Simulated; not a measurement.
# Pd4S8, PBE: a self-consistent calculation at fixed positions

Program: an electronic-structure code (development build), plane waves with its own PAW datasets. The cell is a known structure type with other elements put in, then strained and with its atoms displaced. It was generated, and needn't be a real material.

## Input

Lengths are in Å, energies in eV and positions fractional. Keys for the starting density, mixing and convergence are left out.

```yaml
crystal:
  lattice:
    - [5.507969, -0.033676, -0.003807]
    - [-0.034147, 5.647588, -0.040332]
    - [-0.005105, -0.053336, 7.366604]
  atoms:
    - { symbol: Pd, position: [0.017919, 0.031532, 0.005033] }
    - { symbol: Pd, position: [0.522156, 0.002219, 0.509229] }
    - { symbol: Pd, position: [0.488621, 0.498638, 0.018456] }
    - { symbol: Pd, position: [0.011649, 0.505381, 0.507547] }
    - { symbol: S, position: [0.406166, 0.397902, 0.416659] }
    - { symbol: S, position: [0.12574, 0.626922, 0.907454] }
    - { symbol: S, position: [0.907442, 0.118908, 0.586204] }
    - { symbol: S, position: [0.625257, 0.89786, 0.104048] }
    - { symbol: S, position: [0.616613, 0.602223, 0.604635] }
    - { symbol: S, position: [0.85089, 0.383381, 0.083512] }
    - { symbol: S, position: [0.09385, 0.889003, 0.418235] }
    - { symbol: S, position: [0.345741, 0.115584, 0.90372] }
kpoints:
  mp_grid: { grid: [3, 3, 3], shift: [0.0, 0.5, 0.5] }
magnetization:
  spin_polarized: false
scf:
  occupations: { method: fermi_dirac }
  lower_state_search: "off"
hamiltonian:
  pseudopotentials: { kind: paw }
  xc: pbe
basis:
  ecutwfc: 420
```

## Result

- Free energy: -35109.0257 eV per cell, -2925.7521 eV per atom (its zero depends on the PAW datasets)
- Energy extrapolated to zero smearing: -35108.9766 eV per cell
- Valence electrons: 120
- k-points at the start of the run: 14
- Spin: not polarised

Electrons near each atom are the smooth valence density's integral over a sphere (radii in Å: Pd 1.40, S 1.32). The spheres may overlap, only waves up to 11 Å⁻¹ are summed, and the values aren't ionic charges.

| Atom | Electrons |
|---|---|
| Pd 1 | 17.78 |
| Pd 2 | 17.34 |
| Pd 3 | 17.56 |
| Pd 4 | 17.49 |
| S 5 | 5.39 |
| S 6 | 5.27 |
| S 7 | 5.56 |
| S 8 | 5.20 |
| S 9 | 5.39 |
| S 10 | 5.46 |
| S 11 | 5.46 |
| S 12 | 5.59 |

Long-wave Fourier components of the smooth valence density, as its integral over the cell times exp(-iG·r), in electrons:

| h k l | d, Å | Re | Im |
|---|---|---|---|
| 0 0 1 | 7.366 | -0.40 | 0.04 |
| 0 1 0 | 5.647 | -0.27 | -3.16 |
| 1 0 0 | 5.508 | 0.57 | -1.43 |
| 0 1 -1 | 4.513 | 0.05 | -3.97 |
| 0 1 1 | 4.451 | -0.05 | -2.48 |
| 1 0 -1 | 4.414 | -1.91 | -5.59 |
| 1 0 1 | 4.408 | 1.29 | -2.00 |
| 1 -1 0 | 3.967 | 1.84 | 3.07 |
| 1 1 0 | 3.919 | 1.85 | -0.22 |
| 0 0 2 | 3.683 | 63.4 | -7.03 |
| 1 -1 1 | 3.506 | 39.7 | -3.10 |
| 1 -1 -1 | 3.480 | 38.8 | 2.10 |
| 1 1 -1 | 3.476 | 38.0 | -3.38 |
| 1 1 1 | 3.444 | 39.8 | -9.76 |

This state isn't known to be the ground state.
